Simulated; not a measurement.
# Mg2Mo2N4, PBE +U with spin-orbit coupling: a self-consistent calculation at fixed positions

Program: an electronic-structure code (development build), plane waves with its own PAW datasets. The cell is strained, with displaced atoms. It was generated, and needn't be a real material.

## Input

Lengths are in Å, energies in eV and positions fractional. Keys for the starting density, mixing and convergence are left out.

```yaml
crystal:
  lattice:
    - [2.914619, -0.008817, 0.040175]
    - [-1.46494, 2.570046, 0.009492]
    - [0.145616, 0.123798, 10.667093]
  atoms:
    - { symbol: Mg, position: [0.04335, 0.045903, 0.989443] }
    - { symbol: Mg, position: [0.986727, 0.984312, 0.48359] }
    - { symbol: Mo, position: [0.354835, 0.658466, 0.743856], spin: 2, spin_axis: [0.01365, 0.0116, 0.99984] }
    - { symbol: Mo, position: [0.675029, 0.345893, 0.261175], spin: 2, spin_axis: [0.01365, 0.0116, 0.99984] }
    - { symbol: "N", position: [0.425496, 0.737068, 0.132158] }
    - { symbol: "N", position: [0.639001, 0.292688, 0.63243] }
    - { symbol: "N", position: [0.292135, 0.634337, 0.371753] }
    - { symbol: "N", position: [0.69531, 0.293613, 0.87497] }
kpoints:
  mp_grid: { grid: [7, 7, 2], shift: [0.0, 0.0, 0.5] }
magnetization:
  noncollinear: true
  spin_orbit: true
scf:
  occupations: { method: fermi_dirac }
hamiltonian:
  pseudopotentials: { kind: paw_fr }
  xc: pbe
  hubbard:
    projectors: all-electron-ortho-atomic
    sites: [{ species: Mo, l: d, u_eff: 3.23 }]
basis:
  ecutwfc: 420
```

## Result

- Free energy: -15295.9023 eV per cell, -1911.9878 eV per atom (its zero depends on the PAW datasets)
- Energy extrapolated to zero smearing: -15295.8999 eV per cell
- Valence electrons: 68
- k-points at the start of the run: 98
- Spin: spinor wavefunctions, with every site's spin moment under 0.01 μB

Electrons near each atom are the smooth valence density's integral over a sphere (radii in Å: Mg 1.40, Mo 1.40, N 1.02). The spheres may overlap, only waves up to 11 Å⁻¹ are summed, and the values aren't ionic charges.

| Atom | Electrons |
|---|---|
| Mg 1 | 9.74 |
| Mg 2 | 9.72 |
| Mo 3 | 13.16 |
| Mo 4 | 13.23 |
| N 5 | 4.90 |
| N 6 | 5.05 |
| N 7 | 5.19 |
| N 8 | 5.00 |

Eigenvalues of the Hubbard occupation matrices (spin and orbital together):

- Mo 3 4d: 0.38 0.38 0.39 0.39 0.47 0.47 0.52 0.52 0.63 0.63
- Mo 4 4d: 0.39 0.39 0.39 0.39 0.49 0.49 0.51 0.51 0.63 0.63

Long-wave Fourier components of the smooth valence density, as the integral over the cell of the density times exp(-iG·r), in electrons:

| h k l | d, Å | Re | Im |
|---|---|---|---|
| 0 0 1 | 10.662 | -1.32 | -0.38 |
| 0 0 2 | 5.331 | -6.30 | 3.68 |
| 0 0 3 | 3.554 | 3.26 | -0.78 |
| 0 0 4 | 2.666 | 13.4 | 4.56 |
| 0 1 0 | 2.565 | 2.01 | -1.73 |
| 1 -1 0 | 2.541 | 1.23 | 1.50 |
| 1 0 0 | 2.527 | -0.05 | 0.27 |
| 0 1 1 | 2.507 | -1.00 | -1.68 |
| 0 1 -1 | 2.481 | 3.67 | -2.35 |
| 1 -1 1 | 2.478 | -4.42 | 0.61 |
| 1 0 1 | 2.478 | 3.45 | -1.79 |
| 1 -1 -1 | 2.465 | 4.64 | 1.15 |
| 1 0 -1 | 2.439 | -4.37 | -0.13 |
| 0 1 2 | 2.333 | 20.2 | -1.10 |

This state isn't known to be the ground state.
